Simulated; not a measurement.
# Re4Y2, a composed functional: a self-consistent calculation at fixed positions

Program: an electronic-structure code (development build), plane waves with its own PAW datasets. The cell is a crystal's, with a point defect. It was generated, and needn't be a real material.

## Input

Lengths are in Å, energies in eV and positions fractional. Keys for the starting density, mixing and convergence are left out.

```yaml
crystal:
  lattice:
    - [-0.031042, 3.662952, 3.718453]
    - [3.629611, -0.055341, 3.742753]
    - [3.639263, 3.696904, -0.064994]
  atoms:
    - { symbol: Re, position: [0.637266, 0.624461, 0.614564] }
    - { symbol: Re, position: [0.13219, 0.623872, 0.624307] }
    - { symbol: Re, position: [0.624514, 0.630076, 0.114508] }
    - { symbol: Re, position: [0.617418, 0.126149, 0.636021] }
    - { symbol: "Y", position: [0.993869, 0.985638, 0.016463] }
    - { symbol: "Y", position: [0.238445, 0.268402, 0.24449] }
kpoints:
  mp_grid: { grid: [4, 4, 4], shift: [0.5, 0.5, 0.5] }
magnetization:
  spin_polarized: false
scf:
  occupations: { method: fermi_dirac }
  lower_state_search: "off"
hamiltonian:
  pseudopotentials: { kind: paw }
  xc: { exchange: r2scan, correlation: pbe }
basis:
  ecutwfc: 500
```

## Result

- Free energy: -51233.5105 eV per cell, -8538.9184 eV per atom (its zero depends on the PAW datasets)
- Energy extrapolated to zero smearing: -51233.4479 eV per cell
- Valence electrons: 82
- k-points at the start of the run: 32
- Spin: not polarised

Electrons near each atom are the smooth valence density's integral over a sphere (radii in Å: Re 1.40, Y 1.40). The spheres may overlap, only waves up to 11 Å⁻¹ are summed, and the values aren't ionic charges.

| Atom | Electrons |
|---|---|
| Re 1 | 14.08 |
| Re 2 | 14.06 |
| Re 3 | 14.05 |
| Re 4 | 14.03 |
| Y 5 | 9.18 |
| Y 6 | 9.18 |

Long-wave Fourier components of the smooth valence density, as its integral over the cell times exp(-iG·r), in electrons:

| h k l | d, Å | Re | Im |
|---|---|---|---|
| 0 0 1 | 4.320 | -7.47 | 7.94 |
| 0 1 0 | 4.305 | -8.98 | 9.03 |
| 1 0 0 | 4.269 | -7.76 | 8.31 |
| 1 1 1 | 4.222 | -8.21 | -7.82 |
| 1 1 0 | 3.762 | -1.12 | 1.16 |
| 1 0 1 | 3.707 | -0.59 | -1.16 |
| 0 1 1 | 3.650 | 1.25 | 0.44 |
| 0 1 -1 | 2.673 | 8.96 | 0.05 |
| 1 0 -1 | 2.634 | 8.71 | 1.44 |
| 2 1 1 | 2.609 | 8.78 | 2.12 |
| 1 -1 0 | 2.608 | 8.63 | 0.28 |
| 1 2 1 | 2.605 | 8.69 | 0.10 |
| 1 1 2 | 2.593 | 8.62 | -2.22 |
| 1 1 -1 | 2.280 | 11.7 | -10.4 |

This state isn't known to be the ground state.
